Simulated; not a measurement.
# RbF, r2SCAN: a self-consistent calculation at fixed positions

Program: an electronic-structure code (development build), plane waves with its own PAW datasets. The cell is a known structure type with other elements put in, then strained and with its atoms displaced. It was generated, and needn't be a real material.

## Input

Lengths are in Å, energies in eV and positions fractional. Keys for the starting density, mixing and convergence are left out.

```yaml
crystal:
  lattice:
    - [-0.119087, 2.945614, 2.983482]
    - [2.859535, -0.014778, 2.879173]
    - [2.881616, 2.863386, -0.036859]
  atoms:
    - { symbol: Rb, position: [0.008211, 0.010671, 0.002689] }
    - { symbol: F, position: [0.497408, 0.488725, 0.49738] }
kpoints:
  mp_grid: { grid: [5, 5, 5], shift: [0.5, 0.0, 0.5] }
magnetization:
  spin_polarized: false
scf:
  occupations: { method: fermi_dirac }
  lower_state_search: "off"
hamiltonian:
  pseudopotentials: { kind: paw }
  xc: r2scan
basis:
  ecutwfc: 500
```

## Result

- Free energy: -4090.5295 eV per cell, -2045.2647 eV per atom (its zero depends on the PAW datasets)
- Energy extrapolated to zero smearing: -4090.5295 eV per cell
- Valence electrons: 16
- k-points at the start of the run: 63
- Spin: not polarised

Electrons near each atom are the smooth valence density's integral over a sphere (radii in Å: Rb 1.40, F 0.96). The spheres may overlap, only waves up to 11 Å⁻¹ are summed, and the values aren't ionic charges.

| Atom | Electrons |
|---|---|
| Rb 1 | 7.46 |
| F 2 | 6.69 |

Long-wave Fourier components of the smooth valence density, as the integral over the cell of the density times exp(-iG·r), in electrons:

| h k l | d, Å | Re | Im |
|---|---|---|---|
| 1 0 0 | 3.501 | -1.08 | -0.35 |
| 0 0 1 | 3.372 | -1.15 | -0.18 |
| 0 1 0 | 3.340 | -1.17 | -0.74 |
| 1 1 1 | 3.317 | -1.20 | -1.24 |
| 1 1 0 | 2.947 | 9.63 | 0.00 |
| 0 1 1 | 2.926 | 9.58 | 0.14 |
| 1 0 1 | 2.910 | 9.55 | -0.09 |
| 1 0 -1 | 2.127 | 6.44 | -0.08 |
| 1 -1 0 | 2.098 | 6.29 | -0.20 |
| 2 1 1 | 2.094 | 6.21 | 0.11 |
| 0 1 -1 | 2.048 | 6.04 | 0.12 |
| 1 1 2 | 2.031 | 5.91 | 0.20 |
| 1 2 1 | 2.029 | 5.85 | 0.32 |
| 2 1 0 | 1.814 | -2.20 | -0.59 |

This state isn't known to be the ground state.
